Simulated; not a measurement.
# I2Mo2O2, LDA: a self-consistent calculation at fixed positions

Program: an electronic-structure code (development build), plane waves with its own PAW datasets. The cell is a known structure type with other elements put in, then strained and with its atoms displaced. It was generated, and needn't be a real material.

## Input

Lengths are in Å, energies in eV and positions fractional. Keys for the starting density, mixing and convergence are left out.

```yaml
crystal:
  lattice:
    - [3.8203, 0.012926, 0.007417]
    - [0.012926, 3.793732, 0.003322]
    - [0.017019, 0.007623, 8.741724]
  atoms:
    - { symbol: I, position: [0.237315, 0.260955, 0.650413] }
    - { symbol: I, position: [0.775099, 0.791272, 0.342529] }
    - { symbol: Mo, position: [0.220437, 0.207868, 0.190157] }
    - { symbol: Mo, position: [0.754476, 0.78507, 0.784495] }
    - { symbol: O, position: [0.701733, 0.236582, 0.989434] }
    - { symbol: O, position: [0.21235, 0.814371, 0.010579] }
kpoints:
  mp_grid: { grid: [5, 5, 2], shift: [0.0, 0.5, 0.0] }
magnetization:
  spin_polarized: false
scf:
  occupations: { method: fermi_dirac, width: 0.0893 }
  lower_state_search: "off"
hamiltonian:
  pseudopotentials: { kind: paw }
  xc: lda
basis:
  ecutwfc: 420
```

## Result

- Free energy: -25499.0107 eV per cell, -4249.8351 eV per atom (its zero depends on the PAW datasets)
- Energy extrapolated to zero smearing: -25498.8889 eV per cell
- Valence electrons: 74
- k-points at the start of the run: 26
- Spin: not polarised

Electrons near each atom are the smooth valence density's integral over a sphere (radii in Å: I 1.40, Mo 1.40, O 0.95). The spheres may overlap, only waves up to 11 Å⁻¹ are summed, and the values aren't ionic charges.

| Atom | Electrons |
|---|---|
| I 1 | 15.09 |
| I 2 | 15.11 |
| Mo 3 | 12.19 |
| Mo 4 | 12.11 |
| O 5 | 5.31 |
| O 6 | 5.35 |

Long-wave Fourier components of the smooth valence density, as its integral over the cell times exp(-iG·r), in electrons:

| h k l | d, Å | Re | Im |
|---|---|---|---|
| 0 0 1 | 8.742 | 1.28 | 0.21 |
| 0 0 2 | 4.371 | -15.4 | -3.10 |
| 1 0 0 | 3.820 | 4.56 | 0.03 |
| 0 1 0 | 3.794 | 9.19 | -0.61 |
| 1 0 1 | 3.506 | 0.18 | -3.09 |
| 1 0 -1 | 3.496 | -2.55 | 1.33 |
| 0 1 1 | 3.482 | 5.08 | -4.50 |
| 0 1 -1 | 3.478 | -0.40 | 2.43 |
| 0 0 3 | 2.914 | 16.5 | -1.47 |
| 1 0 2 | 2.882 | -29.3 | -2.71 |
| 1 0 -2 | 2.871 | 24.5 | -1.76 |
| 0 1 2 | 2.868 | -26.0 | -0.24 |
| 0 1 -2 | 2.863 | 22.6 | -4.42 |
| 1 1 0 | 2.701 | -22.5 | 3.13 |

This state isn't known to be the ground state.
